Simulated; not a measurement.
# Cl2V, a composed functional: a self-consistent calculation at fixed positions

Program: an electronic-structure code (development build), plane waves with its own PAW datasets. The cell is a known structure type with other elements put in, at an estimated volume. It was generated, and needn't be a real material.

## Input

Lengths are in Å, energies in eV and positions fractional. Keys for the starting density, mixing and convergence are left out.

```yaml
crystal:
  lattice:
    - [3.63007897, 0.0, 0.0]
    - [-1.81503948, 3.14374153, 0.0]
    - [0.0, 0.0, 5.90922197]
  atoms:
    - { symbol: Cl, position: [0.3333, 0.6667, 0.23], spin: 0.0 }
    - { symbol: Cl, position: [0.6667, 0.3333, 0.77], spin: 0.0 }
    - { symbol: V, position: [0.0, 0.0, 0.0], spin: 2.0 }
kpoints:
  mp_grid: { grid: [3, 3, 2], shift: [0, 0, 0] }
magnetization:
  spin_polarized: true
scf:
  occupations: { method: fermi_dirac }
hamiltonian:
  pseudopotentials: { kind: paw }
  xc:
    exchange: pbe
    correlation: pbe
    exx: { coeff: 0.319, omega: 0.162 }
basis:
  ecutwfc: 420
```

## Result

The hybrid ran on the mesh above. Its free energy and density were then corrected to a 6×6×3 mesh, by adding the change that a PBE run showed between the two meshes.

- Free energy: -5077.2290 eV per cell, -1692.4097 eV per atom (its zero depends on the PAW datasets)
- Valence electrons: 27
- k-points at the start of the run: 8
- Spin: collinear
- Total spin moment of the cell: about 3.0 μB

Electrons near each atom are the smooth valence density's integral over a sphere (radii in Å: Cl 1.28, V 1.40). The spheres may overlap, only waves up to 11 Å⁻¹ are summed, and the values aren't ionic charges. The spin moments are the program's own, from other spheres that don't overlap.

| Atom | Electrons | Spin moment, μB |
|---|---|---|
| Cl 1 | 6.31 | 0.00 |
| Cl 2 | 6.31 | 0.00 |
| V 3 | 11.94 | 2.54 |

Long-wave Fourier components of the smooth valence density, as its integral over the cell times exp(-iG·r), in electrons:

| h k l | d, Å | Re | Im |
|---|---|---|---|
| 0 0 1 | 5.909 | 12.7 | 0.00 |
| 1 0 0 | 3.144 | 4.85 | 0.00 |
| 0 1 0 | 3.144 | 4.85 | 0.00 |
| 1 -1 0 | 3.144 | 4.85 | 0.00 |
| 0 0 2 | 2.955 | 1.71 | 0.00 |
| 1 0 1 | 2.775 | 2.13 | 0.00 |
| 1 0 -1 | 2.775 | 12.8 | 0.00 |
| 0 1 1 | 2.775 | 12.8 | 0.00 |
| 0 1 -1 | 2.775 | 2.13 | 0.00 |
| 1 -1 1 | 2.775 | 12.8 | 0.00 |
| 1 -1 -1 | 2.775 | 2.13 | 0.00 |
| 0 1 2 | 2.153 | 8.85 | 0.00 |
| 0 1 -2 | 2.153 | 7.18 | 0.00 |
| 1 0 2 | 2.153 | 7.18 | 0.00 |

This state isn't known to be the ground state.
